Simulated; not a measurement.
# Cr2C4N4S4, PBE +U: a self-consistent calculation at fixed positions

Program: an electronic-structure code (development build), plane waves with its own PAW datasets. The cell is a known structure type with other elements put in, at an estimated volume. It was generated, and needn't be a real material.

## Input

Lengths are in Å, energies in eV and positions fractional. Keys for the starting density, mixing and convergence are left out.

```yaml
crystal:
  lattice:
    - [0.0, 3.75929124, 0.0]
    - [10.69332925, -3.75929224, 0.0]
    - [1.70078645, 0.0, -5.98572734]
  atoms:
    - { symbol: Cr, position: [0.0, 0.0, 0.0] }
    - { symbol: Cr, position: [0.0, 0.5, 0.0] }
    - { symbol: C, position: [0.76443, 0.26443, 0.78138] }
    - { symbol: C, position: [0.76443, 0.76443, 0.78138] }
    - { symbol: C, position: [0.23557, 0.23557, 0.21862] }
    - { symbol: C, position: [0.23557, 0.73557, 0.21862] }
    - { symbol: "N", position: [0.86195, 0.36195, 0.82706] }
    - { symbol: "N", position: [0.86195, 0.86195, 0.82706] }
    - { symbol: "N", position: [0.13805, 0.13805, 0.17294] }
    - { symbol: "N", position: [0.13805, 0.63805, 0.17294] }
    - { symbol: S, position: [0.61852, 0.11852, 0.73194] }
    - { symbol: S, position: [0.61852, 0.61852, 0.73194] }
    - { symbol: S, position: [0.38148, 0.38148, 0.26806] }
    - { symbol: S, position: [0.38148, 0.88148, 0.26806] }
  symmetry: { detect: false, time_reversal: true }
kpoints:
  mp_grid: { grid: [5, 2, 3], shift: [0.0, 0.0, 0.5] }
magnetization:
  spin_polarized: true
scf:
  occupations: { method: fermi_dirac }
  lower_state_search: "off"
hamiltonian:
  pseudopotentials: { kind: paw }
  xc: pbe
  hubbard:
    projectors: all-electron-ortho-atomic
    sites: [{ species: Cr, l: d, u: 3.53, j: 0.43 }]
basis:
  ecutwfc: 420
```

## Result

- Free energy: -12899.5042 eV per cell, -921.3932 eV per atom (its zero depends on the PAW datasets)
- Energy extrapolated to zero smearing: -12899.5031 eV per cell
- Valence electrons: 88
- k-points at the start of the run: 16
- Spin: collinear
- Total spin moment of the cell: about 0.0 μB

Electrons near each atom are the smooth valence density's integral over a sphere (radii in Å: Cr 1.40, C 1.06, N 1.02, S 1.32). The spheres may overlap, only waves up to 11 Å⁻¹ are summed, and the values aren't ionic charges. The spin moments are the program's own, from other spheres that don't overlap.

| Atom | Electrons | Spin moment, μB |
|---|---|---|
| Cr 1 | 13.21 | -3.02 |
| Cr 2 | 13.21 | 3.02 |
| C 3 | 4.87 | 0.01 |
| C 4 | 4.87 | -0.01 |
| C 5 | 4.87 | -0.01 |
| C 6 | 4.87 | 0.01 |
| N 7 | 5.41 | -0.03 |
| N 8 | 5.41 | 0.03 |
| N 9 | 5.41 | 0.03 |
| N 10 | 5.41 | -0.03 |
| S 11 | 5.65 | 0.01 |
| S 12 | 5.65 | -0.01 |
| S 13 | 5.65 | -0.01 |
| S 14 | 5.65 | 0.01 |

Long-wave Fourier components of the smooth valence density, as its integral over the cell times exp(-iG·r), in electrons:

| h k l | d, Å | Re | Im |
|---|---|---|---|
| 0 0 1 | 5.986 | 33.5 | 0.00 |
| 0 2 0 | 5.143 | 9.71 | 0.00 |
| 0 2 1 | 4.566 | 18.8 | 0.00 |
| 1 -2 0 | 3.531 | 21.7 | 0.00 |
| 1 0 0 | 3.531 | 21.7 | 0.00 |
| 0 2 -1 | 3.461 | 19.2 | 0.00 |
| 1 -2 -1 | 3.174 | -1.65 | 0.00 |
| 1 0 1 | 3.174 | -1.65 | 0.00 |
| 0 0 2 | 2.993 | -6.89 | 0.00 |
| 0 2 2 | 2.963 | 13.3 | 0.00 |
| 1 -2 1 | 2.924 | 47.1 | 0.00 |
| 1 0 -1 | 2.924 | 47.1 | 0.00 |
| 0 4 1 | 2.639 | 21.8 | 0.00 |
| 0 4 0 | 2.571 | 4.46 | 0.00 |

This state isn't known to be the ground state.
